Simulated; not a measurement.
# Ni2O2Al2, r2SCAN: a self-consistent calculation at fixed positions

Program: an electronic-structure code (development build), plane waves with its own PAW datasets. The cell is a known structure type with other elements put in, at an estimated volume. It was generated, and needn't be a real material.

## Input

Lengths are in Å, energies in eV and positions fractional. Keys for the starting density, mixing and convergence are left out.

```yaml
crystal:
  lattice:
    - [3.3234268, 0.0, 0.0]
    - [0.0, 2.92461558, 0.0]
    - [0.0, 0.0, 6.77979067]
  atoms:
    - { symbol: Ni, position: [0.0, 0.5, 0.097] }
    - { symbol: Ni, position: [0.5, 0.0, 0.903] }
    - { symbol: O, position: [0.0, 0.0, 0.917] }
    - { symbol: O, position: [0.5, 0.5, 0.083] }
    - { symbol: Al, position: [0.0, 0.0, 0.305] }
    - { symbol: Al, position: [0.5, 0.5, 0.695] }
kpoints:
  mp_grid: { grid: [5, 6, 3], shift: [0.5, 0.5, 0.0] }
magnetization:
  spin_polarized: false
scf:
  occupations: { method: gaussian, width: 0.1001 }
  lower_state_search: "off"
hamiltonian:
  pseudopotentials: { kind: paw }
  xc: r2scan
basis:
  ecutwfc: 500
```

## Result

- Free energy: -13900.1403 eV per cell, -2316.6901 eV per atom (its zero depends on the PAW datasets)
- Energy extrapolated to zero smearing: -13900.1319 eV per cell
- Valence electrons: 54
- k-points at the start of the run: 18
- Spin: not polarised

Electrons near each atom are the smooth valence density's integral over a sphere (radii in Å: Ni 1.38, O 0.95, Al 1.40). The spheres may overlap, only waves up to 11 Å⁻¹ are summed, and the values aren't ionic charges.

| Atom | Electrons |
|---|---|
| Ni 1 | 20.50 |
| Ni 2 | 20.50 |
| O 3 | 6.10 |
| O 4 | 6.10 |
| Al 5 | 2.67 |
| Al 6 | 2.67 |

Long-wave Fourier components of the smooth valence density, as its integral over the cell times exp(-iG·r), in electrons:

| h k l | d, Å | Re | Im |
|---|---|---|---|
| 0 0 1 | 6.780 | 36.0 | 0.00 |
| 0 0 2 | 3.390 | 13.2 | 0.00 |
| 1 0 1 | 2.984 | 0.00 | -12.4 |
| 1 0 -1 | 2.984 | 0.00 | 12.4 |
| 0 1 1 | 2.685 | 0.00 | 18.6 |
| 0 1 -1 | 2.685 | 0.00 | -18.6 |
| 1 0 2 | 2.373 | 0.00 | -16.2 |
| 1 0 -2 | 2.373 | 0.00 | 16.2 |
| 0 0 3 | 2.260 | -6.37 | 0.00 |
| 0 1 2 | 2.214 | 0.00 | 27.1 |
| 0 1 -2 | 2.214 | 0.00 | -27.1 |
| 1 1 0 | 2.196 | -15.9 | 0.00 |
| 1 -1 0 | 2.196 | -15.9 | 0.00 |
| 1 1 1 | 2.089 | -12.1 | 0.00 |

This state isn't known to be the ground state.
